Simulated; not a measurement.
# N2CLi2, HSE06: a self-consistent calculation at fixed positions

Program: an electronic-structure code (development build), plane waves with its own PAW datasets. The cell is strained, with displaced atoms. It was generated, and needn't be a real material.

## Input

Lengths are in Å, energies in eV and positions fractional. Keys for the starting density, mixing and convergence are left out.

```yaml
crystal:
  lattice:
    - [0.000214, 3.589085, 5.8e-05]
    - [3.588012, 0.000214, -0.000117]
    - [1.79425, 1.794581, -4.219147]
  atoms:
    - { symbol: "N", position: [0.168223, 0.169389, 0.695567] }
    - { symbol: "N", position: [0.867122, 0.85535, 0.259059] }
    - { symbol: C, position: [0.012656, 0.004298, 0.978466] }
    - { symbol: Li, position: [0.785574, 0.234888, 0.486481] }
    - { symbol: Li, position: [0.268892, 0.760033, 0.466406] }
kpoints:
  mp_grid: { grid: [3, 3, 3], shift: [0, 0, 0] }
magnetization:
  spin_polarized: false
scf:
  occupations: { method: fermi_dirac }
hamiltonian:
  pseudopotentials: { kind: paw }
  xc: hse06
basis:
  ecutwfc: 420
```

## Result

The hybrid ran on the mesh above. Its free energy and density were then corrected to a 5×5×4 mesh, by adding the change that a PBE run showed between the two meshes.

- Free energy: -1431.3751 eV per cell, -286.2750 eV per atom (its zero depends on the PAW datasets)
- Valence electrons: 20
- k-points at the start of the run: 14
- Spin: not polarised

Electrons near each atom are the smooth valence density's integral over a sphere (radii in Å: N 1.02, C 1.06, Li 1.40). The spheres may overlap, only waves up to 11 Å⁻¹ are summed, and the values aren't ionic charges.

| Atom | Electrons |
|---|---|
| N 1 | 5.50 |
| N 2 | 5.52 |
| C 3 | 5.53 |
| Li 4 | 3.55 |
| Li 5 | 3.58 |

Long-wave Fourier components of the smooth valence density, as the integral over the cell of the density times exp(-iG·r), in electrons:

| h k l | d, Å | Re | Im |
|---|---|---|---|
| 0 0 1 | 4.219 | -3.39 | -0.52 |
| 1 0 0 | 3.303 | 6.97 | -0.71 |
| 1 0 1 | 3.303 | 7.07 | 0.30 |
| 0 1 1 | 3.302 | 7.66 | 0.58 |
| 0 1 0 | 3.302 | 6.82 | -0.39 |
| 1 1 1 | 2.538 | 4.21 | -0.20 |
| 1 -1 0 | 2.537 | 4.36 | 0.35 |
| 1 0 -1 | 2.214 | -3.09 | 0.85 |
| 1 0 2 | 2.214 | -2.34 | -0.43 |
| 0 1 2 | 2.214 | -2.93 | -0.59 |
| 0 1 -1 | 2.214 | -3.68 | 0.87 |
| 1 1 2 | 2.175 | 4.26 | 0.63 |
| 1 1 0 | 2.175 | 2.79 | -0.31 |
| 1 -1 -1 | 2.175 | 3.56 | -1.15 |

This state isn't known to be the ground state.
